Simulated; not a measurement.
# Mg2Na2Sb2, PBE: a self-consistent calculation at fixed positions

Program: an electronic-structure code (development build), plane waves with its own PAW datasets. The cell is strained, with displaced atoms. It was generated, and needn't be a real material.

## Input

Lengths are in Å, energies in eV and positions fractional. Keys for the starting density, mixing and convergence are left out.

```yaml
crystal:
  lattice:
    - [4.649139, -0.02317, 0.045255]
    - [-0.02317, 4.775621, -0.111708]
    - [0.074306, -0.18342, 7.572983]
  atoms:
    - { symbol: Mg, position: [0.001398, 0.020997, 0.00086] }
    - { symbol: Mg, position: [0.500895, 0.504216, 0.996085] }
    - { symbol: Na, position: [0.508523, 0.986281, 0.619689] }
    - { symbol: Na, position: [0.013728, 0.529409, 0.360173] }
    - { symbol: Sb, position: [0.515989, 0.030454, 0.236358] }
    - { symbol: Sb, position: [0.011606, 0.492853, 0.773811] }
kpoints:
  mp_grid: { grid: [4, 4, 3], shift: [0.5, 0.5, 0.5] }
magnetization:
  spin_polarized: false
scf:
  occupations: { method: fermi_dirac }
  lower_state_search: "off"
hamiltonian:
  pseudopotentials: { kind: paw }
  xc: pbe
basis:
  ecutwfc: 420
```

## Result

- Free energy: -19792.4963 eV per cell, -3298.7494 eV per atom (its zero depends on the PAW datasets)
- Energy extrapolated to zero smearing: -19792.4961 eV per cell
- Valence electrons: 68
- k-points at the start of the run: 24
- Spin: not polarised

Electrons near each atom are the smooth valence density's integral over a sphere (radii in Å: Mg 1.40, Na 1.40, Sb 1.40). The spheres may overlap, only waves up to 11 Å⁻¹ are summed, and the values aren't ionic charges.

| Atom | Electrons |
|---|---|
| Mg 1 | 8.88 |
| Mg 2 | 8.88 |
| Na 3 | 8.23 |
| Na 4 | 8.21 |
| Sb 5 | 13.20 |
| Sb 6 | 13.20 |

Long-wave Fourier components of the smooth valence density, as the integral over the cell of the density times exp(-iG·r), in electrons:

| h k l | d, Å | Re | Im |
|---|---|---|---|
| 0 0 1 | 7.566 | 10.2 | -0.67 |
| 0 1 0 | 4.771 | -0.18 | -1.66 |
| 1 0 0 | 4.648 | 0.01 | 0.04 |
| 0 1 -1 | 4.125 | -0.51 | 9.20 |
| 1 0 1 | 3.995 | 2.52 | 10.9 |
| 0 1 1 | 3.952 | -2.49 | -13.6 |
| 1 0 -1 | 3.927 | 0.26 | -10.6 |
| 0 0 2 | 3.783 | -5.92 | 1.51 |
| 1 -1 0 | 3.345 | -18.3 | 1.61 |
| 1 1 0 | 3.314 | -17.7 | 3.39 |
| 1 -1 1 | 3.114 | 18.3 | 1.70 |
| 1 1 -1 | 3.058 | 17.2 | -2.17 |
| 0 1 -2 | 3.035 | 2.32 | 18.8 |
| 1 1 1 | 3.015 | 24.8 | -1.71 |

This state isn't known to be the ground state.
